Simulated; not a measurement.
# Sb4Se4Au4, revPBE: a self-consistent calculation at fixed positions

Program: an electronic-structure code (development build), plane waves with its own PAW datasets. The cell is a known structure type with other elements put in, then strained and with its atoms displaced. It was generated, and needn't be a real material.

## Input

Lengths are in Å, energies in eV and positions fractional. Keys for the starting density, mixing and convergence are left out.

```yaml
crystal:
  lattice:
    - [8.211909, 0.140505, 0.237164]
    - [0.066666, 3.824204, -0.004279]
    - [0.283898, -0.010796, 9.677039]
  atoms:
    - { symbol: Sb, position: [0.115916, 0.287231, 0.132404] }
    - { symbol: Sb, position: [0.345773, 0.787641, 0.616706] }
    - { symbol: Sb, position: [0.615087, 0.266046, 0.369113] }
    - { symbol: Sb, position: [0.920481, 0.735279, 0.864063] }
    - { symbol: Se, position: [0.840052, 0.242772, 0.088919] }
    - { symbol: Se, position: [0.630067, 0.819862, 0.530942] }
    - { symbol: Se, position: [0.321768, 0.244522, 0.440573] }
    - { symbol: Se, position: [0.17058, 0.723019, 0.955849] }
    - { symbol: Au, position: [0.495734, 0.357992, 0.832861] }
    - { symbol: Au, position: [0.960645, 0.761746, 0.346608] }
    - { symbol: Au, position: [0.011654, 0.286641, 0.693007] }
    - { symbol: Au, position: [0.514788, 0.78806, 0.197793] }
kpoints:
  mp_grid: { grid: [3, 5, 2], shift: [0.5, 0.0, 0.5] }
magnetization:
  spin_polarized: false
scf:
  occupations: { method: methfessel_paxton, width: 0.0898 }
  lower_state_search: "off"
hamiltonian:
  pseudopotentials: { kind: paw }
  xc: revpbe
basis:
  ecutwfc: 420
```

## Result

- Free energy: -100487.0825 eV per cell, -8373.9235 eV per atom (its zero depends on the PAW datasets)
- Energy extrapolated to zero smearing: -100487.0827 eV per cell
- Valence electrons: 200
- k-points at the start of the run: 15
- Spin: not polarised

Electrons near each atom are the smooth valence density's integral over a sphere (radii in Å: Sb 1.40, Se 1.40, Au 1.40). The spheres may overlap, only waves up to 11 Å⁻¹ are summed, and the values aren't ionic charges.

| Atom | Electrons |
|---|---|
| Sb 1 | 13.25 |
| Sb 2 | 13.18 |
| Sb 3 | 13.39 |
| Sb 4 | 13.31 |
| Se 5 | 15.13 |
| Se 6 | 15.40 |
| Se 7 | 15.25 |
| Se 8 | 15.39 |
| Au 9 | 17.67 |
| Au 10 | 17.69 |
| Au 11 | 17.85 |
| Au 12 | 17.81 |

Long-wave Fourier components of the smooth valence density, as its integral over the cell times exp(-iG·r), in electrons:

| h k l | d, Å | Re | Im |
|---|---|---|---|
| 0 0 1 | 9.665 | -4.66 | -6.58 |
| 1 0 0 | 8.198 | 2.11 | -3.59 |
| 1 0 1 | 6.439 | 37.8 | 4.00 |
| 1 0 -1 | 6.080 | 13.6 | -6.55 |
| 0 0 2 | 4.832 | -0.23 | 7.46 |
| 1 0 2 | 4.273 | -7.68 | -11.7 |
| 2 0 0 | 4.099 | 39.4 | -1.28 |
| 1 0 -2 | 4.061 | 1.20 | -3.31 |
| 2 0 1 | 3.855 | -6.63 | 3.20 |
| 0 1 0 | 3.822 | -5.46 | 1.74 |
| 2 0 -1 | 3.697 | 12.1 | -7.59 |
| 0 1 -1 | 3.559 | -12.7 | 7.84 |
| 0 1 1 | 3.550 | -12.7 | -13.5 |
| 1 1 0 | 3.511 | -4.94 | 2.96 |

This state isn't known to be the ground state.
